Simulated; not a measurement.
# Fe6Sb2, r2SCAN: a self-consistent calculation at fixed positions

Program: an electronic-structure code (development build), plane waves with its own PAW datasets. The cell is a known structure type with other elements put in, at an estimated volume. It was generated, and needn't be a real material.

## Input

Lengths are in Å, energies in eV and positions fractional. Keys for the starting density, mixing and convergence are left out.

```yaml
crystal:
  lattice:
    - [5.43067, 0.0, 0.0]
    - [-2.715335, 4.703103, 0.0]
    - [0.0, 0.0, 4.43573]
  atoms:
    - { symbol: Fe, position: [0.839, 0.678, 0.25] }
    - { symbol: Fe, position: [0.161, 0.839, 0.75] }
    - { symbol: Fe, position: [0.322, 0.161, 0.25] }
    - { symbol: Fe, position: [0.161, 0.322, 0.75] }
    - { symbol: Fe, position: [0.839, 0.161, 0.25] }
    - { symbol: Fe, position: [0.678, 0.839, 0.75] }
    - { symbol: Sb, position: [0.3333, 0.6667, 0.25] }
    - { symbol: Sb, position: [0.6666, 0.3333, 0.75] }
kpoints:
  mp_grid: { grid: [4, 4, 4], shift: [0.0, 0.0, 0.0] }
magnetization:
  spin_polarized: false
scf:
  occupations: { method: gaussian, width: 0.1364 }
  lower_state_search: "off"
hamiltonian:
  pseudopotentials: { kind: paw }
  xc: r2scan
basis:
  ecutwfc: 500
```

## Result

- Free energy: -39905.9305 eV per cell, -4988.2413 eV per atom (its zero depends on the PAW datasets)
- Energy extrapolated to zero smearing: -39905.8145 eV per cell
- Valence electrons: 126
- k-points at the start of the run: 21
- Spin: not polarised

Electrons near each atom are the smooth valence density's integral over a sphere (radii in Å: Fe 1.40, Sb 1.40). The spheres may overlap, only waves up to 11 Å⁻¹ are summed, and the values aren't ionic charges.

| Atom | Electrons |
|---|---|
| Fe 1 | 15.74 |
| Fe 2 | 15.74 |
| Fe 3 | 15.74 |
| Fe 4 | 15.74 |
| Fe 5 | 15.74 |
| Fe 6 | 15.74 |
| Sb 7 | 13.30 |
| Sb 8 | 13.30 |

Long-wave Fourier components of the smooth valence density, as its integral over the cell times exp(-iG·r), in electrons:

| h k l | d, Å | Re | Im |
|---|---|---|---|
| 0 1 0 | 4.703 | 5.59 | 0.00 |
| 1 0 0 | 4.703 | 5.58 | 0.00 |
| 1 -1 0 | 4.703 | 5.58 | 0.00 |
| 0 1 1 | 3.227 | -2.76 | 0.00 |
| 0 1 -1 | 3.227 | 2.76 | 0.00 |
| 1 0 1 | 3.227 | 2.76 | -0.01 |
| 1 0 -1 | 3.227 | -2.76 | 0.01 |
| 1 -1 1 | 3.227 | -2.76 | 0.01 |
| 1 -1 -1 | 3.227 | 2.76 | -0.01 |
| 1 1 0 | 2.715 | -5.02 | 0.01 |
| 1 -2 0 | 2.715 | -5.02 | 0.01 |
| 2 -1 0 | 2.715 | -5.02 | 0.01 |
| 0 2 0 | 2.352 | -35.9 | 0.00 |
| 2 0 0 | 2.352 | -35.9 | 0.00 |

This state isn't known to be the ground state.
